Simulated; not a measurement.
# Li7F8, PBE: a self-consistent calculation at fixed positions

Program: an electronic-structure code (development build), plane waves with its own PAW datasets. The cell is a crystal's, with a point defect. It was generated, and needn't be a real material.

## Input

Lengths are in Å, energies in eV and positions fractional. Keys for the starting density, mixing and convergence are left out.

```yaml
crystal:
  lattice:
    - [0.0, 4.0696219, 4.0696219]
    - [4.0696219, 0.0, 4.0696219]
    - [4.0696219, 4.0696219, 0.0]
  atoms:
    - { symbol: Li, position: [0.0, 0.0, 0.5] }
    - { symbol: Li, position: [0.0, 0.5, 0.0] }
    - { symbol: Li, position: [0.0, 0.5, 0.5] }
    - { symbol: Li, position: [0.5, 0.0, 0.0] }
    - { symbol: Li, position: [0.5, 0.0, 0.5] }
    - { symbol: Li, position: [0.5, 0.5, 0.0] }
    - { symbol: Li, position: [0.5, 0.5, 0.5] }
    - { symbol: F, position: [0.25, 0.25, 0.25] }
    - { symbol: F, position: [0.25, 0.25, 0.75], spin: 0.1667 }
    - { symbol: F, position: [0.25, 0.75, 0.25], spin: 0.1667 }
    - { symbol: F, position: [0.25, 0.75, 0.75], spin: 0.1667 }
    - { symbol: F, position: [0.75, 0.25, 0.25], spin: 0.1667 }
    - { symbol: F, position: [0.75, 0.25, 0.75], spin: 0.1667 }
    - { symbol: F, position: [0.75, 0.75, 0.25], spin: 0.1667 }
    - { symbol: F, position: [0.75, 0.75, 0.75] }
kpoints:
  mp_grid: { grid: [4, 4, 4], shift: [0.0, 0.0, 0.0] }
magnetization:
  spin_polarized: true
scf:
  occupations: { method: fermi_dirac }
hamiltonian:
  pseudopotentials: { kind: paw }
  xc: pbe
basis:
  ecutwfc: 420
```

## Result

- Free energy: -7918.0340 eV per cell, -527.8689 eV per atom (its zero depends on the PAW datasets)
- Energy extrapolated to zero smearing: -7917.9096 eV per cell
- Valence electrons: 77
- k-points at the start of the run: 8
- Spin: collinear
- Total spin moment of the cell: about 0.8 μB

Electrons near each atom are the smooth valence density's integral over a sphere (radii in Å: Li 1.40, F 0.96). The spheres may overlap, only waves up to 11 Å⁻¹ are summed, and the values aren't ionic charges. The spin moments are the program's own, from other spheres that don't overlap.

| Atom | Electrons | Spin moment, μB |
|---|---|---|
| Li 1 | 3.45 | 0.00 |
| Li 2 | 3.45 | 0.00 |
| Li 3 | 3.45 | 0.00 |
| Li 4 | 3.45 | 0.00 |
| Li 5 | 3.45 | 0.00 |
| Li 6 | 3.45 | 0.00 |
| Li 7 | 3.49 | 0.00 |
| F 8 | 6.73 | 0.02 |
| F 9 | 6.67 | 0.11 |
| F 10 | 6.67 | 0.11 |
| F 11 | 6.67 | 0.11 |
| F 12 | 6.67 | 0.11 |
| F 13 | 6.67 | 0.11 |
| F 14 | 6.67 | 0.11 |
| F 15 | 6.73 | 0.02 |

Long-wave Fourier components of the smooth valence density, as its integral over the cell times exp(-iG·r), in electrons:

| h k l | d, Å | Re | Im |
|---|---|---|---|
| 0 0 1 | 4.699 | -2.24 | 0.00 |
| 0 1 0 | 4.699 | -2.24 | 0.00 |
| 1 0 0 | 4.699 | -2.24 | 0.00 |
| 1 1 1 | 4.699 | -2.24 | 0.00 |
| 0 1 1 | 4.070 | -2.14 | 0.00 |
| 1 0 1 | 4.070 | -2.14 | 0.00 |
| 1 1 0 | 4.070 | -2.14 | 0.00 |
| 0 1 -1 | 2.878 | -1.75 | 0.00 |
| 1 0 -1 | 2.878 | -1.75 | 0.00 |
| 1 1 2 | 2.878 | -1.75 | 0.00 |
| 1 2 1 | 2.878 | -1.75 | 0.00 |
| 1 -1 0 | 2.878 | -1.75 | 0.00 |
| 2 1 1 | 2.878 | -1.75 | 0.00 |
| 0 1 2 | 2.454 | -1.66 | 0.00 |

This state isn't known to be the ground state.
